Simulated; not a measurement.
# Nb6Pb2, a composed functional: a self-consistent calculation at fixed positions

Program: an electronic-structure code (development build), plane waves with its own PAW datasets. The cell matches entry 1522362 of the Crystallography Open Database, at 1.049 times its volume per atom.

## Input

Lengths are in Å, energies in eV and positions fractional. Keys for the starting density, mixing and convergence are left out.

```yaml
crystal:
  lattice:
    - [5.404908, 0.0, 0.0]
    - [0.0, 5.404908, 0.0]
    - [0.0, 0.0, 5.404908]
  atoms:
    - { symbol: Nb, position: [0.25, 0.0, 0.5] }
    - { symbol: Nb, position: [0.5, 0.75, 0.0] }
    - { symbol: Nb, position: [0.75, 0.0, 0.5] }
    - { symbol: Nb, position: [0.5, 0.25, 0.0] }
    - { symbol: Nb, position: [0.0, 0.5, 0.75] }
    - { symbol: Nb, position: [0.0, 0.5, 0.25] }
    - { symbol: Pb, position: [0.0, 0.0, 0.0] }
    - { symbol: Pb, position: [0.5, 0.5, 0.5] }
kpoints:
  mp_grid: { grid: [2, 2, 2], shift: [0, 0, 0] }
magnetization:
  spin_polarized: false
scf:
  occupations: { method: fermi_dirac, width: 0.0194 }
hamiltonian:
  pseudopotentials: { kind: paw }
  xc:
    exchange: pbe
    correlation: pbe
    exx: { coeff: 0.156, omega: 0.102 }
basis:
  ecutwfc: 420
```

## Result

The hybrid ran on the mesh above. Its free energy and density were then corrected to a 4×4×4 mesh, by adding the change that a PBE run showed between the two meshes.

- Free energy: -51137.8536 eV per cell, -6392.2317 eV per atom (its zero depends on the PAW datasets)
- Valence electrons: 106
- k-points at the start of the run: 4
- Spin: not polarised

Electrons near each atom are the smooth valence density's integral over a sphere (radii in Å: Nb 1.40, Pb 1.40). The spheres may overlap, only waves up to 11 Å⁻¹ are summed, and the values aren't ionic charges.

| Atom | Electrons |
|---|---|
| Nb 1 | 11.31 |
| Nb 2 | 11.31 |
| Nb 3 | 11.31 |
| Nb 4 | 11.31 |
| Nb 5 | 11.31 |
| Nb 6 | 11.31 |
| Pb 7 | 12.35 |
| Pb 8 | 12.35 |

Long-wave Fourier components of the smooth valence density, as its integral over the cell times exp(-iG·r), in electrons:

| h k l | d, Å | Re | Im |
|---|---|---|---|
| 0 1 1 | 3.822 | 1.51 | 0.00 |
| 0 1 -1 | 3.822 | 1.51 | 0.00 |
| 1 0 1 | 3.822 | 1.51 | 0.00 |
| 1 0 -1 | 3.822 | 1.51 | 0.00 |
| 1 1 0 | 3.822 | 1.51 | 0.00 |
| 1 -1 0 | 3.822 | 1.51 | 0.00 |
| 0 0 2 | 2.703 | 25.2 | 0.00 |
| 0 2 0 | 2.703 | 25.2 | 0.00 |
| 2 0 0 | 2.703 | 25.2 | 0.00 |
| 0 1 2 | 2.417 | 20.1 | 0.00 |
| 0 1 -2 | 2.417 | 20.1 | 0.00 |
| 0 2 1 | 2.417 | -20.1 | 0.00 |
| 0 2 -1 | 2.417 | -20.1 | 0.00 |
| 1 0 2 | 2.417 | -20.1 | 0.00 |

This state isn't known to be the ground state.
